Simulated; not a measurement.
# Pb4Sb2O6Cl4, a composed functional: a self-consistent calculation at fixed positions

Program: an electronic-structure code (development build), plane waves with its own PAW datasets. The cell is a known structure type with other elements put in, at an estimated volume. It was generated, and needn't be a real material.

## Input

Lengths are in Å, energies in eV and positions fractional. Keys for the starting density, mixing and convergence are left out.

```yaml
crystal:
  lattice:
    - [6.46949, 0.0, 0.0]
    - [0.0, 5.576276, 0.0]
    - [-0.112949, 0.0, 9.37857]
  atoms:
    - { symbol: Pb, position: [0.28878, 0.25, 0.44178] }
    - { symbol: Pb, position: [0.71122, 0.75, 0.55822] }
    - { symbol: Pb, position: [0.52952, 0.25, 0.8391] }
    - { symbol: Pb, position: [0.47048, 0.75, 0.1609] }
    - { symbol: Sb, position: [0.7734, 0.25, 0.3127] }
    - { symbol: Sb, position: [0.2266, 0.75, 0.6873] }
    - { symbol: O, position: [0.7415, 0.25, 0.121] }
    - { symbol: O, position: [0.2585, 0.75, 0.879] }
    - { symbol: O, position: [0.5955, 0.0144, 0.3519] }
    - { symbol: O, position: [0.4045, 0.5144, 0.6481] }
    - { symbol: O, position: [0.4045, 0.9856, 0.6481] }
    - { symbol: O, position: [0.5955, 0.4856, 0.3519] }
    - { symbol: Cl, position: [0.2403, 0.25, 0.0987] }
    - { symbol: Cl, position: [0.7597, 0.75, 0.9013] }
    - { symbol: Cl, position: [0.8862, 0.25, 0.6587] }
    - { symbol: Cl, position: [0.1138, 0.75, 0.3413] }
kpoints:
  mp_grid: { grid: [3, 3, 2], shift: [0.5, 0.0, 0.0] }
magnetization:
  spin_polarized: false
scf:
  occupations: { method: fermi_dirac, width: 0.0862 }
  lower_state_search: "off"
hamiltonian:
  pseudopotentials: { kind: paw }
  xc: { exchange: b88, correlation: pbe }
basis:
  ecutwfc: 420
```

## Result

- Free energy: -68553.9223 eV per cell, -4284.6201 eV per atom (its zero depends on the PAW datasets)
- Energy extrapolated to zero smearing: -68553.8298 eV per cell
- Valence electrons: 150
- k-points at the start of the run: 8
- Spin: not polarised

Electrons near each atom are the smooth valence density's integral over a sphere (radii in Å: Pb 1.40, Sb 1.40, O 0.95, Cl 1.28). The spheres may overlap, only waves up to 11 Å⁻¹ are summed, and the values aren't ionic charges.

| Atom | Electrons |
|---|---|
| Pb 1 | 11.80 |
| Pb 2 | 11.80 |
| Pb 3 | 11.75 |
| Pb 4 | 11.75 |
| Sb 5 | 14.48 |
| Sb 6 | 14.48 |
| O 7 | 5.64 |
| O 8 | 5.64 |
| O 9 | 5.80 |
| O 10 | 5.80 |
| O 11 | 5.80 |
| O 12 | 5.80 |
| Cl 13 | 6.13 |
| Cl 14 | 6.13 |
| Cl 15 | 6.19 |
| Cl 16 | 6.19 |

Long-wave Fourier components of the smooth valence density, as its integral over the cell times exp(-iG·r), in electrons:

| h k l | d, Å | Re | Im |
|---|---|---|---|
| 0 0 1 | 9.379 | -22.7 | 0.00 |
| 1 0 0 | 6.469 | -34.4 | 0.00 |
| 1 0 -1 | 5.355 | -17.3 | 0.00 |
| 1 0 1 | 5.295 | 14.5 | 0.00 |
| 0 1 1 | 4.793 | -17.7 | 0.00 |
| 0 1 -1 | 4.793 | 17.7 | 0.00 |
| 0 0 2 | 4.689 | -16.2 | 0.00 |
| 1 1 0 | 4.224 | 14.5 | 0.00 |
| 1 -1 0 | 4.224 | -14.5 | 0.00 |
| 1 1 -1 | 3.862 | 15.8 | 0.00 |
| 1 -1 -1 | 3.862 | -15.8 | 0.00 |
| 1 1 1 | 3.840 | -2.95 | 0.00 |
| 1 -1 1 | 3.840 | 2.95 | 0.00 |
| 1 0 -2 | 3.819 | 14.4 | 0.00 |

This state isn't known to be the ground state.
